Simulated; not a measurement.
# F4Ag2Cr2, RPBE with spin-orbit coupling: a self-consistent calculation at fixed positions

Program: an electronic-structure code (development build), plane waves with its own PAW datasets. The cell is a known structure type with other elements put in, at an estimated volume. It was generated, and needn't be a real material.

## Input

Lengths are in Å, energies in eV and positions fractional. Keys for the starting density, mixing and convergence are left out.

```yaml
crystal:
  lattice:
    - [0.0, 5.238446, 0.0]
    - [3.02442, 0.0, 0.0]
    - [0.0, -1.746146, 6.245263]
  atoms:
    - { symbol: F, position: [0.125, 0.0, 0.375] }
    - { symbol: F, position: [0.625, 0.5, 0.375] }
    - { symbol: F, position: [0.375, 0.5, 0.625] }
    - { symbol: F, position: [0.875, 0.0, 0.625] }
    - { symbol: Ag, position: [0.0, 0.0, 0.0] }
    - { symbol: Ag, position: [0.5, 0.5, 0.0] }
    - { symbol: Cr, position: [0.0, 0.5, 0.5], spin: 3, spin_axis: [-0.19238, 0.11094, -0.97503] }
    - { symbol: Cr, position: [0.5, 0.0, 0.5], spin: 3, spin_axis: [-0.19238, 0.11094, -0.97503] }
kpoints:
  mp_grid: { grid: [4, 6, 3], shift: [0.0, 0.0, 0.5] }
magnetization:
  noncollinear: true
  spin_orbit: true
scf:
  occupations: { method: gaussian, width: 0.0365 }
hamiltonian:
  pseudopotentials: { kind: paw_fr }
  xc: rpbe
basis:
  ecutwfc: 420
```

## Result

- Free energy: -25203.4390 eV per cell, -3150.4299 eV per atom (its zero depends on the PAW datasets)
- Energy extrapolated to zero smearing: -25203.4370 eV per cell
- Valence electrons: 94
- k-points at the start of the run: 38
- Spin: spinor wavefunctions
- Total spin moment of the cell: about (-0.2, 0.0, -7.5) μB

Electrons near each atom are the smooth valence density's integral over a sphere (radii in Å: F 0.96, Ag 1.40, Cr 1.40). The spheres may overlap, only waves up to 11 Å⁻¹ are summed, and the values aren't ionic charges. The spin moments are the program's own, under a smooth weight round each atom that overlaps its neighbours', so an atom can show some of a neighbour's spin and they needn't add up to the total.

| Atom | Electrons | Spin moment (x, y, z), μB |
|---|---|---|
| F 1 | 6.88 | -0.02, 0.00, -0.66 |
| F 2 | 6.88 | -0.02, 0.00, -0.66 |
| F 3 | 6.88 | -0.02, 0.00, -0.66 |
| F 4 | 6.88 | -0.02, 0.00, -0.66 |
| Ag 5 | 18.02 | 0.00, 0.00, 0.00 |
| Ag 6 | 18.02 | 0.00, 0.00, 0.00 |
| Cr 7 | 14.56 | -0.09, -0.01, -3.24 |
| Cr 8 | 14.56 | -0.09, -0.01, -3.24 |

Long-wave Fourier components of the smooth valence density, as its integral over the cell times exp(-iG·r), in electrons:

| h k l | d, Å | Re | Im |
|---|---|---|---|
| 0 0 1 | 6.245 | -9.08 | 0.00 |
| 0 0 2 | 3.123 | 45.5 | 0.00 |
| 1 1 0 | 2.594 | 19.5 | 0.00 |
| 1 -1 0 | 2.594 | 19.5 | 0.00 |
| 2 0 -1 | 2.594 | 19.5 | 0.00 |
| 1 1 -1 | 2.522 | 38.6 | 0.00 |
| 1 -1 -1 | 2.522 | 38.6 | 0.00 |
| 2 0 0 | 2.522 | 38.6 | 0.00 |
| 1 1 1 | 2.286 | 17.0 | 0.00 |
| 1 -1 1 | 2.286 | 17.0 | 0.00 |
| 2 0 -2 | 2.286 | 17.0 | 0.00 |
| 2 0 1 | 2.147 | -8.32 | 0.00 |
| 1 1 -2 | 2.147 | -8.32 | 0.00 |
| 1 -1 -2 | 2.147 | -8.32 | 0.00 |

This state isn't known to be the ground state.
